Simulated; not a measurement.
# Ce2NiVO6, PBE +U: a self-consistent calculation at fixed positions

Program: an electronic-structure code (development build), plane waves with its own PAW datasets. The cell is a known structure type with other elements put in, at an estimated volume. It was generated, and needn't be a real material.

## Input

Lengths are in Å, energies in eV and positions fractional. Keys for the starting density, mixing and convergence are left out.

```yaml
crystal:
  lattice:
    - [0.0, 3.87172288, 3.87172288]
    - [3.87172288, 0.0, 3.87172288]
    - [3.87172288, 3.87172288, 0.0]
  atoms:
    - { symbol: Ce, position: [0.25, 0.25, 0.25] }
    - { symbol: Ce, position: [0.75, 0.75, 0.75] }
    - { symbol: Ni, position: [0.0, 0.0, 0.0] }
    - { symbol: V, position: [0.5, 0.5, 0.5] }
    - { symbol: O, position: [0.7395, 0.2605, 0.2605] }
    - { symbol: O, position: [0.2605, 0.7395, 0.2605] }
    - { symbol: O, position: [0.2605, 0.7395, 0.7395] }
    - { symbol: O, position: [0.7395, 0.2605, 0.7395] }
    - { symbol: O, position: [0.2605, 0.2605, 0.7395] }
    - { symbol: O, position: [0.7395, 0.7395, 0.2605] }
kpoints:
  mp_grid: { grid: [4, 4, 4], shift: [0.0, 0.0, 0.0] }
magnetization:
  spin_polarized: true
scf:
  occupations: { method: fermi_dirac }
hamiltonian:
  pseudopotentials: { kind: paw }
  xc: pbe
  hubbard:
    projectors: all-electron-ortho-atomic
    sites:
      - { species: Ce, l: f, u_eff: 3.22 }
      - { species: Ni, l: d, u_eff: 5.59 }
      - { species: V, l: d, u_eff: 5.19 }
basis:
  ecutwfc: 420
```

## Result

- Free energy: -25310.7851 eV per cell, -2531.0785 eV per atom (its zero depends on the PAW datasets)
- Energy extrapolated to zero smearing: -25310.7851 eV per cell
- Valence electrons: 91
- k-points at the start of the run: 36 (the crystal's symmetry wasn't imposed)
- Spin: collinear
- Total spin moment of the cell: about 5.0 μB

Electrons near each atom are the smooth valence density's integral over a sphere (radii in Å: Ce 1.40, Ni 1.38, V 1.40, O 0.95). The spheres may overlap, only waves up to 11 Å⁻¹ are summed, and the values aren't ionic charges. The spin moments are the program's own, from other spheres that don't overlap.

| Atom | Electrons | Spin moment, μB |
|---|---|---|
| Ce 1 | 9.13 | 0.97 |
| Ce 2 | 9.13 | 0.97 |
| Ni 3 | 17.99 | 1.67 |
| V 4 | 14.24 | 0.83 |
| O 5 | 5.76 | 0.02 |
| O 6 | 5.76 | 0.03 |
| O 7 | 5.76 | 0.02 |
| O 8 | 5.76 | 0.03 |
| O 9 | 5.76 | 0.02 |
| O 10 | 5.76 | 0.02 |

Long-wave Fourier components of the smooth valence density, as its integral over the cell times exp(-iG·r), in electrons:

| h k l | d, Å | Re | Im |
|---|---|---|---|
| 0 1 0 | 4.471 | 3.21 | 0.00 |
| 1 0 0 | 4.471 | 3.22 | 0.00 |
| 0 0 1 | 4.471 | 3.22 | 0.00 |
| 1 1 1 | 4.471 | 3.20 | 0.00 |
| 0 1 1 | 3.872 | 21.9 | 0.00 |
| 1 0 1 | 3.872 | 21.8 | 0.00 |
| 1 1 0 | 3.872 | 21.9 | 0.00 |
| 0 1 -1 | 2.738 | 19.9 | 0.00 |
| 1 0 -1 | 2.738 | 19.8 | 0.00 |
| 1 2 1 | 2.738 | 20.0 | 0.00 |
| 1 -1 0 | 2.738 | 19.9 | 0.00 |
| 2 1 1 | 2.738 | 19.9 | 0.00 |
| 1 1 2 | 2.738 | 19.9 | 0.00 |
| 1 2 0 | 2.335 | 5.50 | 0.00 |

This state isn't known to be the ground state. An open f shell has many self-consistent states, and a run often ends in a higher one.
